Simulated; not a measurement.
# C8U4Mo4, PBE: a self-consistent calculation at fixed positions

Program: an electronic-structure code (development build), plane waves with its own PAW datasets. The cell matches entry 2310550 of the Crystallography Open Database, at 1.048 times its volume per atom.

## Input

Lengths are in Å, energies in eV and positions fractional. Keys for the starting density, mixing and convergence are left out.

```yaml
crystal:
  lattice:
    - [5.712802, 0.0, 0.0]
    - [0.0, 3.299714, 0.0]
    - [0.0, 0.0, 11.15139]
  atoms:
    - { symbol: C, position: [0.153, 0.25, 0.752] }
    - { symbol: C, position: [0.347, 0.75, 0.252] }
    - { symbol: C, position: [0.653, 0.25, 0.748] }
    - { symbol: C, position: [0.847, 0.75, 0.248] }
    - { symbol: C, position: [0.751, 0.25, 0.005] }
    - { symbol: C, position: [0.749, 0.75, 0.505] }
    - { symbol: C, position: [0.251, 0.25, 0.495] }
    - { symbol: C, position: [0.249, 0.75, 0.995] }
    - { symbol: U, position: [0.0819, 0.25, 0.1521] }
    - { symbol: U, position: [0.4181, 0.75, 0.6521] }
    - { symbol: U, position: [0.5819, 0.25, 0.3479] }
    - { symbol: U, position: [0.9181, 0.75, 0.8479] }
    - { symbol: Mo, position: [0.4191, 0.25, 0.8986] }
    - { symbol: Mo, position: [0.0809, 0.75, 0.3986] }
    - { symbol: Mo, position: [0.9191, 0.25, 0.6014] }
    - { symbol: Mo, position: [0.5809, 0.75, 0.1014] }
kpoints:
  mp_grid: { grid: [3, 6, 2], shift: [0.0, 0.0, 0.0] }
magnetization:
  spin_polarized: false
scf:
  occupations: { method: fermi_dirac, width: 0.0114 }
  lower_state_search: "off"
hamiltonian:
  pseudopotentials: { kind: paw }
  xc: pbe
basis:
  ecutwfc: 420
```

## Result

- Free energy: -78197.8509 eV per cell, -4887.3657 eV per atom (its zero depends on the PAW datasets)
- Energy extrapolated to zero smearing: -78197.8481 eV per cell
- Valence electrons: 144
- k-points at the start of the run: 16
- Spin: not polarised

Electrons near each atom are the smooth valence density's integral over a sphere (radii in Å: C 1.06, U 1.40, Mo 1.40). The spheres may overlap, only waves up to 11 Å⁻¹ are summed, and the values aren't ionic charges.

| Atom | Electrons |
|---|---|
| C 1 | 3.95 |
| C 2 | 3.95 |
| C 3 | 3.95 |
| C 4 | 3.95 |
| C 5 | 3.81 |
| C 6 | 3.81 |
| C 7 | 3.81 |
| C 8 | 3.81 |
| U 9 | 11.06 |
| U 10 | 11.06 |
| U 11 | 11.06 |
| U 12 | 11.06 |
| Mo 13 | 12.88 |
| Mo 14 | 12.88 |
| Mo 15 | 12.88 |
| Mo 16 | 12.88 |

Long-wave Fourier components of the smooth valence density, as the integral over the cell of the density times exp(-iG·r), in electrons:

| h k l | d, Å | Re | Im |
|---|---|---|---|
| 0 0 2 | 5.576 | -0.54 | 0.00 |
| 1 0 1 | 5.084 | -11.3 | 0.00 |
| 1 0 -1 | 5.084 | -11.3 | 0.00 |
| 1 0 2 | 3.990 | 4.41 | 0.00 |
| 1 0 -2 | 3.990 | -4.41 | 0.00 |
| 0 1 1 | 3.164 | 9.69 | 0.00 |
| 0 1 -1 | 3.164 | -9.69 | 0.00 |
| 1 0 3 | 3.116 | -10.1 | 0.00 |
| 1 0 -3 | 3.116 | -10.1 | 0.00 |
| 2 0 0 | 2.856 | 13.5 | 0.00 |
| 0 0 4 | 2.788 | -20.5 | 0.00 |
| 1 1 1 | 2.768 | -7.69 | 0.00 |
| 1 1 -1 | 2.768 | -7.69 | 0.00 |
| 1 -1 1 | 2.768 | 7.69 | 0.00 |

This state isn't known to be the ground state.
